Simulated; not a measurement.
# SnI2, PBE0: a self-consistent calculation at fixed positions

Program: an electronic-structure code (development build), plane waves with its own PAW datasets. The cell is a crystal's, with a point defect. It was generated, and needn't be a real material.

## Input

Lengths are in Å, energies in eV and positions fractional. Keys for the starting density, mixing and convergence are left out.

```yaml
crystal:
  lattice:
    - [2.095526, 3.670238, -0.024047]
    - [-2.129346, 3.689764, -0.007965]
    - [-0.026049, -0.029938, 6.772134]
  atoms:
    - { symbol: Sn, position: [0.023327, 0.996822, 0.97625] }
    - { symbol: I, position: [0.356336, 0.323309, 0.262207] }
    - { symbol: I, position: [0.311892, 0.335308, 0.741693] }
kpoints:
  mp_grid: { grid: [3, 3, 2], shift: [0, 0, 0] }
magnetization:
  spin_polarized: false
scf:
  occupations: { method: cold, width: 0.1342 }
hamiltonian:
  pseudopotentials: { kind: paw }
  xc: pbe0
basis:
  ecutwfc: 420
```

## Result

The hybrid ran on the mesh above. Its free energy and density were then corrected to a 5×5×3 mesh, by adding the change that a PBE run showed between the two meshes.

- Free energy: -21061.0183 eV per cell, -7020.3394 eV per atom (its zero depends on the PAW datasets)
- Valence electrons: 48
- k-points at the start of the run: 10
- Spin: not polarised

Electrons near each atom are the smooth valence density's integral over a sphere (radii in Å: Sn 1.40, I 1.40). The spheres may overlap, only waves up to 11 Å⁻¹ are summed, and the values aren't ionic charges.

| Atom | Electrons |
|---|---|
| Sn 1 | 12.12 |
| I 2 | 15.15 |
| I 3 | 15.21 |

Long-wave Fourier components of the smooth valence density, as its integral over the cell times exp(-iG·r), in electrons:

| h k l | d, Å | Re | Im |
|---|---|---|---|
| 0 0 1 | 6.772 | 10.1 | 1.74 |
| 1 1 0 | 3.680 | -2.83 | 19.0 |
| 0 1 0 | 3.679 | -1.86 | -20.6 |
| 1 0 0 | 3.649 | -2.45 | -21.5 |
| 0 0 2 | 3.386 | -13.6 | 3.16 |
| 1 1 -1 | 3.245 | 7.88 | -1.55 |
| 0 1 1 | 3.236 | 8.78 | 1.86 |
| 0 1 -1 | 3.229 | 9.54 | 0.75 |
| 1 0 -1 | 3.227 | 7.42 | -3.99 |
| 1 1 1 | 3.221 | 10.4 | -2.77 |
| 1 0 1 | 3.198 | 10.8 | 3.66 |
| 1 1 -2 | 2.503 | 15.4 | -17.1 |
| 1 0 -2 | 2.496 | 14.3 | 11.8 |
| 0 1 2 | 2.494 | 14.9 | 16.7 |

This state isn't known to be the ground state.
